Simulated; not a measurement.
# Se4Au2I2, r2SCAN: a self-consistent calculation at fixed positions

Program: an electronic-structure code (development build), plane waves with its own PAW datasets. The cell is a known structure type with other elements put in, then strained and with its atoms displaced. It was generated, and needn't be a real material.

## Input

Lengths are in Å, energies in eV and positions fractional. Keys for the starting density, mixing and convergence are left out.

```yaml
crystal:
  lattice:
    - [3.957395, -0.035799, -0.004334]
    - [-0.111026, 12.436982, -0.228639]
    - [-0.005066, -0.086174, 4.543911]
  atoms:
    - { symbol: Se, position: [0.479427, 0.087808, 0.21214] }
    - { symbol: Se, position: [0.456525, 0.411428, 0.197235] }
    - { symbol: Se, position: [0.505846, 0.910807, 0.79062] }
    - { symbol: Se, position: [0.506123, 0.588177, 0.818768] }
    - { symbol: Au, position: [0.006387, 0.004311, 0.474959] }
    - { symbol: Au, position: [0.004321, 0.494074, 0.505785] }
    - { symbol: I, position: [0.007721, 0.254103, 0.703831] }
    - { symbol: I, position: [0.021963, 0.748418, 0.269035] }
kpoints:
  mp_grid: { grid: [5, 2, 4], shift: [0.0, 0.5, 0.5] }
magnetization:
  spin_polarized: false
scf:
  occupations: { method: methfessel_paxton, width: 0.0739 }
  lower_state_search: "off"
hamiltonian:
  pseudopotentials: { kind: paw }
  xc: r2scan
basis:
  ecutwfc: 500
```

## Result

- Free energy: -63294.1889 eV per cell, -7911.7736 eV per atom (its zero depends on the PAW datasets)
- Energy extrapolated to zero smearing: -63294.1892 eV per cell
- Valence electrons: 136
- k-points at the start of the run: 20
- Spin: not polarised

Electrons near each atom are the smooth valence density's integral over a sphere (radii in Å: Se 1.40, Au 1.40, I 1.40). The spheres may overlap, only waves up to 11 Å⁻¹ are summed, and the values aren't ionic charges.

| Atom | Electrons |
|---|---|
| Se 1 | 14.78 |
| Se 2 | 14.74 |
| Se 3 | 14.65 |
| Se 4 | 14.68 |
| Au 5 | 17.78 |
| Au 6 | 17.78 |
| I 7 | 15.02 |
| I 8 | 15.00 |

Long-wave Fourier components of the smooth valence density, as its integral over the cell times exp(-iG·r), in electrons:

| h k l | d, Å | Re | Im |
|---|---|---|---|
| 0 1 0 | 12.429 | -0.60 | -1.09 |
| 0 2 0 | 6.214 | 29.3 | 0.95 |
| 0 0 1 | 4.542 | -19.2 | -2.82 |
| 0 1 -1 | 4.318 | -1.87 | 6.60 |
| 0 1 1 | 4.215 | -3.22 | 1.10 |
| 0 3 0 | 4.143 | 1.32 | -2.82 |
| 1 0 0 | 3.957 | 3.52 | -7.29 |
| 1 -1 0 | 3.790 | 1.27 | 2.60 |
| 1 1 0 | 3.751 | -2.73 | -0.03 |
| 0 2 -1 | 3.734 | -13.8 | 0.36 |
| 0 2 1 | 3.603 | -17.3 | -2.75 |
| 1 -2 0 | 3.365 | -18.2 | -1.28 |
| 1 2 0 | 3.311 | -15.1 | 0.31 |
| 0 3 -1 | 3.119 | 62.2 | 4.04 |

This state isn't known to be the ground state.
